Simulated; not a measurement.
# PdLi2O2, PBE: a self-consistent calculation at fixed positions

Program: an electronic-structure code (development build), plane waves with its own PAW datasets. The cell is strained, with displaced atoms. It was generated, and needn't be a real material.

## Input

Lengths are in Å, energies in eV and positions fractional. Keys for the starting density, mixing and convergence are left out.

```yaml
crystal:
  lattice:
    - [0.00393, 2.911544, -2.9e-05]
    - [3.65104, 0.00494, -0.005606]
    - [1.834495, 1.458287, -4.563298]
  atoms:
    - { symbol: Pd, position: [0.987073, 0.998137, 0.002677] }
    - { symbol: Li, position: [0.261646, 0.26815, 0.469764] }
    - { symbol: Li, position: [0.739104, 0.740763, 0.519467] }
    - { symbol: O, position: [0.648756, 0.131556, 0.715756] }
    - { symbol: O, position: [0.373402, 0.852059, 0.281177] }
kpoints:
  mp_grid: { grid: [6, 5, 4], shift: [0.0, 0.5, 0.5] }
magnetization:
  spin_polarized: false
scf:
  occupations: { method: fermi_dirac }
  lower_state_search: "off"
hamiltonian:
  pseudopotentials: { kind: paw }
  xc: pbe
basis:
  ecutwfc: 420
```

## Result

- Free energy: -8517.9929 eV per cell, -1703.5986 eV per atom (its zero depends on the PAW datasets)
- Energy extrapolated to zero smearing: -8517.9929 eV per cell
- Valence electrons: 36
- k-points at the start of the run: 60
- Spin: not polarised

Electrons near each atom are the smooth valence density's integral over a sphere (radii in Å: Pd 1.40, Li 1.40, O 0.95). The spheres may overlap, only waves up to 11 Å⁻¹ are summed, and the values aren't ionic charges.

| Atom | Electrons |
|---|---|
| Pd 1 | 18.10 |
| Li 2 | 4.22 |
| Li 3 | 4.33 |
| O 4 | 5.80 |
| O 5 | 5.83 |

Long-wave Fourier components of the smooth valence density, as the integral over the cell of the density times exp(-iG·r), in electrons:

| h k l | d, Å | Re | Im |
|---|---|---|---|
| 0 0 1 | 4.561 | 7.89 | -0.42 |
| 0 1 1 | 3.393 | 18.2 | 0.30 |
| 0 1 0 | 3.386 | 18.3 | 0.47 |
| 1 0 1 | 2.774 | 5.42 | 1.00 |
| 1 0 0 | 2.774 | 5.15 | 1.27 |
| 0 1 2 | 2.340 | 3.20 | -0.65 |
| 0 1 -1 | 2.333 | 3.29 | -0.06 |
| 0 0 2 | 2.280 | 5.57 | -0.22 |
| 1 1 1 | 2.279 | 4.96 | 0.75 |
| 1 -1 0 | 2.273 | 5.00 | 1.57 |
| 1 0 2 | 2.103 | 14.8 | 0.12 |
| 1 0 -1 | 2.103 | 14.5 | 0.31 |
| 1 1 2 | 2.040 | 6.18 | 0.33 |
| 1 1 0 | 2.037 | 5.74 | 0.77 |

This state isn't known to be the ground state.
